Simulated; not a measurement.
# Si4Ag5, PBE0: a self-consistent calculation at fixed positions

Program: an electronic-structure code (development build), plane waves with its own PAW datasets. The system is an isolated atom, molecule or cluster in a periodic box.

## Input

Lengths are in Å, energies in eV and positions fractional. Keys for the starting density, mixing and convergence are left out.

```yaml
crystal:
  lattice:
    - [12.268052, 0.0, 0.0]
    - [0.0, 13.288227, 0.0]
    - [0.0, 0.0, 13.671674]
  atoms:
    - { symbol: Si, position: [0.357062906, 0.485831549, 0.366052076] }
    - { symbol: Ag, position: [0.520729843, 0.391710092, 0.320404553] }
    - { symbol: Ag, position: [0.3860116, 0.661492964, 0.396684316] }
    - { symbol: Si, position: [0.642937094, 0.401684989, 0.447996887] }
    - { symbol: Si, position: [0.420468409, 0.418334128, 0.646811078] }
    - { symbol: Ag, position: [0.576958404, 0.329650191, 0.606363294] }
    - { symbol: Ag, position: [0.486255135, 0.49825887, 0.508252778] }
    - { symbol: Si, position: [0.521775204, 0.670349809, 0.528239308] }
    - { symbol: Ag, position: [0.448352186, 0.60095779, 0.679595447] }
kpoints:
  mp_grid: { grid: [1, 1, 1], shift: [0, 0, 0] }
magnetization:
  spin_polarized: false
scf:
  occupations: { method: fermi_dirac }
hamiltonian:
  pseudopotentials: { kind: paw }
  xc: pbe0
basis:
  ecutwfc: 420
```

## Result

- Free energy: -40497.5371 eV per cell, -4499.7263 eV per atom (its zero depends on the PAW datasets)
- Valence electrons: 111
- k-points at the start of the run: 1
- Spin: not polarised

Electrons near each atom are the smooth valence density's integral over a sphere (radii in Å: Si 1.40, Ag 1.40). The spheres may overlap, only waves up to 11 Å⁻¹ are summed, and the values aren't ionic charges.

| Atom | Electrons |
|---|---|
| Si 1 | 3.07 |
| Ag 2 | 18.16 |
| Ag 3 | 18.11 |
| Si 4 | 3.14 |
| Si 5 | 3.24 |
| Ag 6 | 18.13 |
| Ag 7 | 18.49 |
| Si 8 | 3.15 |
| Ag 9 | 18.09 |

Long-wave Fourier components of the smooth valence density, as its integral over the cell times exp(-iG·r), in electrons:

| h k l | d, Å | Re | Im |
|---|---|---|---|
| 0 0 1 | 13.672 | -76.0 | 0.87 |
| 0 1 0 | 13.288 | -78.5 | -2.48 |
| 1 0 0 | 12.268 | -95.9 | -9.88 |
| 0 1 1 | 9.529 | 52.6 | 0.63 |
| 0 1 -1 | 9.529 | 54.4 | 1.03 |
| 1 0 1 | 9.131 | 60.3 | 3.04 |
| 1 0 -1 | 9.131 | 70.0 | 8.25 |
| 1 1 0 | 9.014 | 90.7 | 12.0 |
| 1 -1 0 | 9.014 | 46.5 | 4.63 |
| 1 1 1 | 7.526 | -58.5 | -5.88 |
| 1 1 -1 | 7.526 | -66.4 | -7.12 |
| 1 -1 1 | 7.526 | -33.6 | -0.94 |
| 1 -1 -1 | 7.526 | -27.9 | -5.33 |
| 0 0 2 | 6.836 | 8.41 | -1.07 |

This state isn't known to be the ground state.
